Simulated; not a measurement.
# Au2TmIn, r2SCAN: a self-consistent calculation at fixed positions

Program: an electronic-structure code (development build), plane waves with its own PAW datasets. The cell is a slab in vacuum. It was generated, and needn't be a real material.

## Input

Lengths are in Å, energies in eV and positions fractional. Keys for the starting density, mixing and convergence are left out.

```yaml
crystal:
  lattice:
    - [4.83465, 0.0, 0.0]
    - [2.354897, -4.244954, 0.0]
    - [0.0, 0.0, 11.408342]
  atoms:
    - { symbol: Au, position: [0.504897, 0.669056, 0.315638] }
    - { symbol: Au, position: [0.907384, 0.917238, 0.138303] }
    - { symbol: Tm, position: [0.575549, 0.503849, 0.011118] }
    - { symbol: In, position: [0.290046, 0.244818, 0.204174] }
kpoints:
  mp_grid: { grid: [4, 4, 1], shift: [0.0, 0.0, 0.0] }
magnetization:
  spin_polarized: false
scf:
  occupations: { method: cold, width: 0.0699 }
  lower_state_search: "off"
hamiltonian:
  pseudopotentials: { kind: paw }
  xc: r2scan
basis:
  ecutwfc: 500
```

## Result

- Free energy: -44860.0341 eV per cell, -11215.0085 eV per atom (its zero depends on the PAW datasets)
- Energy extrapolated to zero smearing: -44860.0319 eV per cell
- Valence electrons: 74
- k-points at the start of the run: 10
- Spin: not polarised

Electrons near each atom are the smooth valence density's integral over a sphere (radii in Å: Au 1.40, Tm 1.40, In 1.40). The spheres may overlap, only waves up to 11 Å⁻¹ are summed, and the values aren't ionic charges.

| Atom | Electrons |
|---|---|
| Au 1 | 17.71 |
| Au 2 | 17.83 |
| Tm 3 | 20.79 |
| In 4 | 11.41 |

Long-wave Fourier components of the smooth valence density, as the integral over the cell of the density times exp(-iG·r), in electrons:

| h k l | d, Å | Re | Im |
|---|---|---|---|
| 0 0 1 | 11.408 | 30.1 | -44.4 |
| 0 0 2 | 5.704 | -2.97 | -13.1 |
| 0 1 0 | 4.245 | -12.3 | 11.1 |
| 1 0 0 | 4.228 | -21.1 | 7.73 |
| 1 1 0 | 4.175 | 20.2 | -6.53 |
| 0 1 1 | 3.978 | 1.06 | -4.68 |
| 0 1 -1 | 3.978 | -15.1 | -0.56 |
| 1 0 1 | 3.964 | -4.68 | 18.0 |
| 1 0 -1 | 3.964 | -1.59 | 3.18 |
| 1 1 1 | 3.920 | 14.1 | 1.80 |
| 1 1 -1 | 3.920 | 15.3 | 8.81 |
| 0 0 3 | 3.803 | 11.9 | -0.60 |
| 0 1 2 | 3.405 | -21.0 | -14.9 |
| 0 1 -2 | 3.405 | -7.89 | 12.0 |

This state isn't known to be the ground state. Spin polarisation was switched off, and a magnetic state may lie much lower.
